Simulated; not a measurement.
# Al2HgS4, r2SCAN: a self-consistent calculation at fixed positions

Program: an electronic-structure code (development build), plane waves with its own PAW datasets. The cell is a known structure type with other elements put in, then strained and with its atoms displaced. It was generated, and needn't be a real material. It carries a charge of -1 e.

## Input

Lengths are in Å, energies in eV and positions fractional. Keys for the starting density, mixing and convergence are left out.

```yaml
crystal:
  lattice:
    - [0.003326, 5.521709, -0.00493]
    - [5.51372, 0.003326, -0.003173]
    - [2.761508, 2.767156, -5.197176]
  atoms:
    - { symbol: Al, position: [0.744431, 0.248549, 0.49873], spin: 0.1429 }
    - { symbol: Hg, position: [0.002651, 0.997384, 0.995437], spin: 0.1429 }
    - { symbol: S, position: [0.404716, 0.410679, 0.727603], spin: 0.1429 }
    - { symbol: S, position: [0.589083, 0.122409, 0.287702], spin: 0.1429 }
    - { symbol: S, position: [0.871825, 0.854899, 0.725072], spin: 0.1429 }
    - { symbol: S, position: [0.142551, 0.604902, 0.269141], spin: 0.1429 }
    - { symbol: Al, position: [0.485774, 0.497696, 0.002383], spin: 0.1429 }
kpoints:
  mp_grid: { grid: [4, 4, 4], shift: [0.0, 0.5, 0.0] }
magnetization:
  spin_polarized: true
scf:
  occupations: { method: fermi_dirac, width: 0.0807 }
hamiltonian:
  pseudopotentials: { kind: paw }
  xc: r2scan
basis:
  ecutwfc: 500
total_charge: -1.0
```

## Result

- Free energy: -18530.5759 eV per cell, -2647.2251 eV per atom (its zero depends on the PAW datasets)
- Energy extrapolated to zero smearing: -18530.5493 eV per cell
- Valence electrons: 51
- k-points at the start of the run: 32
- Spin: collinear, with every site's spin moment under 0.01 μB

Electrons near each atom are the smooth valence density's integral over a sphere (radii in Å: Al 1.40, Hg 1.40, S 1.32). The spheres may overlap, only waves up to 11 Å⁻¹ are summed, and the values aren't ionic charges.

| Atom | Electrons |
|---|---|
| Al 1 | 2.36 |
| Hg 2 | 18.79 |
| S 3 | 5.52 |
| S 4 | 5.49 |
| S 5 | 5.47 |
| S 6 | 5.50 |
| Al 7 | 2.43 |

Long-wave Fourier components of the smooth valence density, as the integral over the cell of the density times exp(-iG·r), in electrons:

| h k l | d, Å | Re | Im |
|---|---|---|---|
| 0 0 1 | 5.193 | 13.8 | 0.53 |
| 1 0 1 | 4.879 | 13.8 | -1.32 |
| 0 1 1 | 4.872 | 13.3 | 1.72 |
| 1 0 0 | 4.872 | 13.4 | 0.65 |
| 0 1 0 | 4.868 | 13.6 | -0.41 |
| 1 1 1 | 3.904 | 15.3 | -0.05 |
| 1 -1 0 | 3.899 | 15.1 | -0.58 |
| 1 1 2 | 3.124 | 13.5 | -10.1 |
| 1 -1 1 | 3.119 | 14.4 | 11.2 |
| 1 -1 -1 | 3.118 | 13.8 | -11.7 |
| 1 1 0 | 3.117 | 13.9 | 11.1 |
| 1 0 2 | 2.936 | 12.7 | 0.51 |
| 0 1 2 | 2.933 | 13.6 | 0.59 |
| 1 0 -1 | 2.931 | 13.4 | -1.21 |

This state isn't known to be the ground state.
